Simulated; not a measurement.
# BaTiO3, HSE06: a self-consistent calculation at fixed positions

Program: an electronic-structure code (development build), plane waves with its own PAW datasets. The cell is strained, with displaced atoms. It was generated, and needn't be a real material.

## Input

Lengths are in Å, energies in eV and positions fractional. Keys for the starting density, mixing and convergence are left out.

```yaml
crystal:
  lattice:
    - [3.889976, 0.04454, 0.147246]
    - [0.04454, 4.02467, -0.068352]
    - [0.147246, -0.068352, 3.992095]
  atoms:
    - { symbol: Ba, position: [0.960838, 0.015757, 0.970125] }
    - { symbol: Ti, position: [0.482928, 0.506442, 0.489356], spin: 1.0 }
    - { symbol: O, position: [0.511859, 0.520139, 0.976026] }
    - { symbol: O, position: [0.998552, 0.514201, 0.492497] }
    - { symbol: O, position: [0.517047, 0.032485, 0.496605] }
kpoints:
  mp_grid: { grid: [3, 3, 3], shift: [0, 0, 0] }
magnetization:
  spin_polarized: true
scf:
  occupations: { method: fermi_dirac, width: 0.0845 }
hamiltonian:
  pseudopotentials: { kind: paw }
  xc: hse06
basis:
  ecutwfc: 420
```

## Result

The hybrid ran on the mesh above. Its free energy and density were then corrected to a 5×5×5 mesh, by adding the change that a PBE run showed between the two meshes.

- Free energy: -10163.1229 eV per cell, -2032.6246 eV per atom (its zero depends on the PAW datasets)
- Valence electrons: 40
- k-points at the start of the run: 14
- Spin: collinear, with every site's spin moment under 0.01 μB

Electrons near each atom are the smooth valence density's integral over a sphere (radii in Å: Ba 1.40, Ti 1.40, O 0.95). The spheres may overlap, only waves up to 11 Å⁻¹ are summed, and the values aren't ionic charges.

| Atom | Electrons |
|---|---|
| Ba 1 | 7.48 |
| Ti 2 | 11.80 |
| O 3 | 5.76 |
| O 4 | 5.79 |
| O 5 | 5.77 |

Long-wave Fourier components of the smooth valence density, as its integral over the cell times exp(-iG·r), in electrons:

| h k l | d, Å | Re | Im |
|---|---|---|---|
| 0 1 0 | 4.022 | -8.54 | -0.14 |
| 0 0 1 | 3.982 | -8.59 | 0.85 |
| 1 0 0 | 3.881 | -8.52 | 1.31 |
| 1 0 1 | 2.890 | 5.22 | 1.57 |
| 0 1 -1 | 2.881 | 5.66 | 0.00 |
| 1 1 0 | 2.828 | 5.53 | 1.76 |
| 0 1 1 | 2.781 | 5.35 | 0.95 |
| 1 -1 0 | 2.759 | 5.02 | 1.34 |
| 1 0 -1 | 2.680 | 5.05 | 1.00 |
| 1 -1 1 | 2.355 | 7.15 | 1.50 |
| 1 1 1 | 2.339 | 7.12 | -1.54 |
| 1 1 -1 | 2.273 | 6.51 | -2.97 |
| 1 -1 -1 | 2.190 | 6.44 | -0.11 |
| 0 2 0 | 2.011 | 14.5 | -3.14 |

This state isn't known to be the ground state. A hybrid can settle in a wrong state on a partly filled d or f shell, so these values are doubtful.
